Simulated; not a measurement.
# Ga4Te8Sr2, r2SCAN: a self-consistent calculation at fixed positions

Program: an electronic-structure code (development build), plane waves with its own PAW datasets. The cell is a slab in vacuum. It was generated, and needn't be a real material.

## Input

Lengths are in Å, energies in eV and positions fractional. Keys for the starting density, mixing and convergence are left out.

```yaml
crystal:
  lattice:
    - [6.687372, 0.0, 0.0]
    - [-0.158123, -12.174742, 0.0]
    - [0.0, 0.0, 14.131355]
  atoms:
    - { symbol: Ga, position: [0.88154, 0.989413, 0.355894] }
    - { symbol: Ga, position: [0.633895, 0.984849, 0.146999] }
    - { symbol: Ga, position: [0.604691, 0.496369, 0.136938] }
    - { symbol: Ga, position: [0.884765, 0.495788, 0.385112] }
    - { symbol: Te, position: [0.480618, 0.666362, 0.041292] }
    - { symbol: Te, position: [0.770489, 0.800661, 0.261596] }
    - { symbol: Te, position: [0.471573, 0.36374, 0.05761] }
    - { symbol: Te, position: [0.733293, 0.185541, 0.261858] }
    - { symbol: Te, position: [0.229083, 0.006494, 0.397735] }
    - { symbol: Te, position: [0.217789, 0.996752, 0.128444] }
    - { symbol: Te, position: [0.50059, 0.491772, 0.321601] }
    - { symbol: Te, position: [0.004193, 0.485006, 0.163567] }
    - { symbol: Sr, position: [0.250151, 0.73797, 0.233734] }
    - { symbol: Sr, position: [0.221792, 0.253841, 0.254179] }
kpoints:
  mp_grid: { grid: [3, 2, 1], shift: [0.5, 0.0, 0.0] }
magnetization:
  spin_polarized: false
scf:
  occupations: { method: fermi_dirac }
  lower_state_search: "off"
hamiltonian:
  pseudopotentials: { kind: paw }
  xc: r2scan
basis:
  ecutwfc: 500
```

## Result

- Free energy: -78233.4505 eV per cell, -5588.1036 eV per atom (its zero depends on the PAW datasets)
- Energy extrapolated to zero smearing: -78233.2634 eV per cell
- Valence electrons: 200
- k-points at the start of the run: 4
- Spin: not polarised

Electrons near each atom are the smooth valence density's integral over a sphere (radii in Å: Ga 1.40, Te 1.40, Sr 1.40). The spheres may overlap, only waves up to 11 Å⁻¹ are summed, and the values aren't ionic charges.

| Atom | Electrons |
|---|---|
| Ga 1 | 11.87 |
| Ga 2 | 11.59 |
| Ga 3 | 12.45 |
| Ga 4 | 11.59 |
| Te 5 | 14.05 |
| Te 6 | 14.07 |
| Te 7 | 14.28 |
| Te 8 | 14.04 |
| Te 9 | 14.13 |
| Te 10 | 14.00 |
| Te 11 | 14.16 |
| Te 12 | 14.06 |
| Sr 13 | 7.94 |
| Sr 14 | 7.94 |

Long-wave Fourier components of the smooth valence density, as its integral over the cell times exp(-iG·r), in electrons:

| h k l | d, Å | Re | Im |
|---|---|---|---|
| 0 0 1 | 14.131 | 26.3 | -145 |
| 0 1 0 | 12.175 | -7.92 | 1.01 |
| 0 1 1 | 9.224 | -20.4 | 3.92 |
| 0 1 -1 | 9.224 | -18.0 | 3.45 |
| 0 0 2 | 7.066 | -40.0 | -15.5 |
| 1 0 0 | 6.687 | -21.3 | 11.3 |
| 0 1 2 | 6.111 | -7.45 | 14.7 |
| 0 1 -2 | 6.111 | -10.6 | -9.16 |
| 0 2 0 | 6.087 | 56.2 | 7.31 |
| 1 0 1 | 6.044 | -18.8 | -0.94 |
| 1 0 -1 | 6.044 | -50.6 | -10.8 |
| 1 -1 0 | 5.893 | 23.5 | -11.7 |
| 1 1 0 | 5.829 | 19.6 | -13.1 |
| 0 2 1 | 5.591 | -3.19 | -34.6 |

This state isn't known to be the ground state.
